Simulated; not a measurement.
# O4F4Sb4, r2SCAN: a self-consistent calculation at fixed positions

Program: an electronic-structure code (development build), plane waves with its own PAW datasets. The cell is strained, with displaced atoms. It was generated, and needn't be a real material.

## Input

Lengths are in Å, energies in eV and positions fractional. Keys for the starting density, mixing and convergence are left out.

```yaml
crystal:
  lattice:
    - [9.012816, -0.034786, -0.047234]
    - [-0.01607, 4.085844, 0.016791]
    - [-0.029188, 0.02246, 5.445396]
  atoms:
    - { symbol: O, position: [0.055128, 0.751235, 0.089314] }
    - { symbol: O, position: [0.437507, 0.264982, 0.593783] }
    - { symbol: O, position: [0.559837, 0.743513, 0.402743] }
    - { symbol: O, position: [0.939664, 0.218386, 0.930117] }
    - { symbol: F, position: [0.255789, 0.224185, 0.037884] }
    - { symbol: F, position: [0.253863, 0.764233, 0.563729] }
    - { symbol: F, position: [0.753395, 0.253428, 0.457098] }
    - { symbol: F, position: [0.715351, 0.759857, 0.944498] }
    - { symbol: Sb, position: [0.056838, 0.247729, 0.2004] }
    - { symbol: Sb, position: [0.433783, 0.74991, 0.710231] }
    - { symbol: Sb, position: [0.57537, 0.229796, 0.290069] }
    - { symbol: Sb, position: [0.933634, 0.716049, 0.796014] }
kpoints:
  mp_grid: { grid: [2, 5, 4], shift: [0.5, 0.0, 0.0] }
magnetization:
  spin_polarized: false
scf:
  occupations: { method: fermi_dirac }
  lower_state_search: "off"
hamiltonian:
  pseudopotentials: { kind: paw }
  xc: r2scan
basis:
  ecutwfc: 500
```

## Result

- Free energy: -31509.0798 eV per cell, -2625.7567 eV per atom (its zero depends on the PAW datasets)
- Energy extrapolated to zero smearing: -31509.0798 eV per cell
- Valence electrons: 112
- k-points at the start of the run: 20
- Spin: not polarised

Electrons near each atom are the smooth valence density's integral over a sphere (radii in Å: O 0.95, F 0.96, Sb 1.40). The spheres may overlap, only waves up to 11 Å⁻¹ are summed, and the values aren't ionic charges.

| Atom | Electrons |
|---|---|
| O 1 | 5.84 |
| O 2 | 5.77 |
| O 3 | 5.79 |
| O 4 | 5.90 |
| F 5 | 6.72 |
| F 6 | 6.84 |
| F 7 | 6.81 |
| F 8 | 6.68 |
| Sb 9 | 13.59 |
| Sb 10 | 13.57 |
| Sb 11 | 13.42 |
| Sb 12 | 13.16 |

Long-wave Fourier components of the smooth valence density, as the integral over the cell of the density times exp(-iG·r), in electrons:

| h k l | d, Å | Re | Im |
|---|---|---|---|
| 1 0 0 | 9.012 | -1.20 | 1.37 |
| 0 0 1 | 5.445 | 1.91 | 0.88 |
| 1 0 -1 | 4.682 | 24.3 | 1.17 |
| 1 0 1 | 4.639 | 28.8 | -1.79 |
| 2 0 0 | 4.506 | 21.3 | -1.14 |
| 0 1 0 | 4.086 | 1.41 | -0.02 |
| 1 -1 0 | 3.732 | -2.56 | 0.91 |
| 1 1 0 | 3.710 | -0.46 | -3.21 |
| 2 0 -1 | 3.490 | 35.7 | -0.18 |
| 2 0 1 | 3.454 | -31.4 | -3.57 |
| 0 1 1 | 3.281 | -31.5 | -3.00 |
| 0 1 -1 | 3.255 | 34.3 | 2.51 |
| 1 -1 -1 | 3.095 | 17.8 | 0.47 |
| 1 1 1 | 3.071 | -18.3 | -2.38 |

This state isn't known to be the ground state.
